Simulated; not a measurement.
# BSCH3, r2SCAN: a self-consistent calculation at fixed positions

Program: an electronic-structure code (development build), plane waves with its own PAW datasets. The system is an isolated atom, molecule or cluster in a periodic box.

## Input

Lengths are in Å, energies in eV and positions fractional. Keys for the starting density, mixing and convergence are left out.

```yaml
crystal:
  lattice:
    - [13.156139, 0.0, 0.0]
    - [0.0, 12.427673, 0.0]
    - [0.0, 0.0, 14.115791]
  atoms:
    - { symbol: B, position: [0.471299106, 0.514960147, 0.472300197] }
    - { symbol: S, position: [0.40609005, 0.536434334, 0.378482284] }
    - { symbol: C, position: [0.542437185, 0.488916318, 0.563647218] }
    - { symbol: H, position: [0.491919578, 0.473900123, 0.621517716] }
    - { symbol: H, position: [0.587213417, 0.570106401, 0.583053118] }
    - { symbol: H, position: [0.59390995, 0.429893599, 0.557131859] }
kpoints:
  mp_grid: { grid: [1, 1, 1], shift: [0.0, 0.0, 0.0] }
magnetization:
  spin_polarized: false
scf:
  occupations: { method: fixed }
  lower_state_search: "off"
hamiltonian:
  pseudopotentials: { kind: paw }
  xc: r2scan
basis:
  ecutwfc: 500
```

## Result

- Free energy: -1362.1642 eV per cell, -227.0274 eV per atom (its zero depends on the PAW datasets)
- Valence electrons: 16
- k-points at the start of the run: 1
- Spin: not polarised

Electrons near each atom are the smooth valence density's integral over a sphere (radii in Å: B 1.15, S 1.32, C 1.06, H 0.66). The spheres may overlap, only waves up to 11 Å⁻¹ are summed, and the values aren't ionic charges.

| Atom | Electrons |
|---|---|
| B 1 | 3.20 |
| S 2 | 5.56 |
| C 3 | 4.54 |
| H 4 | 0.89 |
| H 5 | 0.74 |
| H 6 | 0.98 |

Long-wave Fourier components of the smooth valence density, as its integral over the cell times exp(-iG·r), in electrons:

| h k l | d, Å | Re | Im |
|---|---|---|---|
| 0 0 1 | 14.116 | -13.1 | -1.63 |
| 1 0 0 | 13.156 | -14.0 | -1.79 |
| 0 1 0 | 12.428 | -15.0 | 1.17 |
| 1 0 1 | 9.624 | 8.44 | 2.00 |
| 1 0 -1 | 9.624 | 14.5 | -0.01 |
| 0 1 1 | 9.328 | 13.3 | 0.65 |
| 0 1 -1 | 9.328 | 11.2 | -2.25 |
| 1 1 0 | 9.034 | 13.9 | 0.74 |
| 1 -1 0 | 9.034 | 12.3 | 2.56 |
| 1 1 1 | 7.609 | -9.48 | -1.64 |
| 1 1 -1 | 7.609 | -13.3 | 1.05 |
| 1 -1 1 | 7.609 | -6.46 | -1.94 |
| 1 -1 -1 | 7.609 | -13.9 | -1.13 |
| 0 0 2 | 7.058 | 6.31 | 1.31 |

This state isn't known to be the ground state.
